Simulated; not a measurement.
# PtK2Cl6, r2SCAN: a self-consistent calculation at fixed positions

Program: an electronic-structure code (development build), plane waves with its own PAW datasets. The cell is a known structure type with other elements put in, then strained and with its atoms displaced. It was generated, and needn't be a real material. It carries a charge of -2 e.

## Input

Lengths are in Å, energies in eV and positions fractional. Keys for the starting density, mixing and convergence are left out.

```yaml
crystal:
  lattice:
    - [-0.033028, 5.13926, 4.995283]
    - [4.947418, 0.026128, 4.936128]
    - [4.867841, 5.000528, 0.105705]
  atoms:
    - { symbol: Pt, position: [0.005317, 0.005451, 0.997804] }
    - { symbol: K, position: [0.236912, 0.260032, 0.241819] }
    - { symbol: K, position: [0.735292, 0.747482, 0.746022] }
    - { symbol: Cl, position: [0.760986, 0.246908, 0.235682] }
    - { symbol: Cl, position: [0.237577, 0.769124, 0.213215] }
    - { symbol: Cl, position: [0.219961, 0.733397, 0.770454] }
    - { symbol: Cl, position: [0.735268, 0.233314, 0.783091] }
    - { symbol: Cl, position: [0.215005, 0.249423, 0.757555] }
    - { symbol: Cl, position: [0.755986, 0.756609, 0.224657] }
kpoints:
  mp_grid: { grid: [3, 3, 3], shift: [0.5, 0.0, 0.0] }
magnetization:
  spin_polarized: false
scf:
  occupations: { method: fermi_dirac }
  lower_state_search: "off"
hamiltonian:
  pseudopotentials: { kind: paw }
  xc: r2scan
total_charge: -2
basis:
  ecutwfc: 500
```

## Result

- Free energy: -22125.2843 eV per cell, -2458.3649 eV per atom (its zero depends on the PAW datasets)
- Energy extrapolated to zero smearing: -22125.2042 eV per cell
- Valence electrons: 80
- k-points at the start of the run: 14
- Spin: not polarised

Electrons near each atom are the smooth valence density's integral over a sphere (radii in Å: Pt 1.40, K 1.40, Cl 1.28). The spheres may overlap, only waves up to 11 Å⁻¹ are summed, and the values aren't ionic charges.

| Atom | Electrons |
|---|---|
| Pt 1 | 17.35 |
| K 2 | 7.81 |
| K 3 | 7.81 |
| Cl 4 | 6.35 |
| Cl 5 | 6.39 |
| Cl 6 | 6.31 |
| Cl 7 | 6.30 |
| Cl 8 | 6.41 |
| Cl 9 | 6.30 |

Long-wave Fourier components of the smooth valence density, as the integral over the cell of the density times exp(-iG·r), in electrons:

| h k l | d, Å | Re | Im |
|---|---|---|---|
| 1 0 0 | 5.817 | 18.3 | -0.27 |
| 1 1 1 | 5.769 | 16.8 | -0.62 |
| 0 1 0 | 5.728 | 15.8 | -0.54 |
| 0 0 1 | 5.607 | 20.5 | 0.30 |
| 1 0 1 | 5.054 | 12.6 | -0.99 |
| 0 1 1 | 4.923 | 12.0 | -0.52 |
| 1 1 0 | 4.911 | 12.0 | -0.46 |
| 2 1 1 | 3.582 | 15.2 | -0.95 |
| 1 -1 0 | 3.567 | 15.0 | 1.44 |
| 1 2 1 | 3.494 | 15.0 | -1.86 |
| 1 1 2 | 3.487 | 15.1 | 1.11 |
| 0 1 -1 | 3.465 | 15.3 | 0.18 |
| 1 0 -1 | 3.459 | 15.1 | -0.38 |
| 2 0 1 | 3.077 | 11.8 | -0.50 |

This state isn't known to be the ground state.
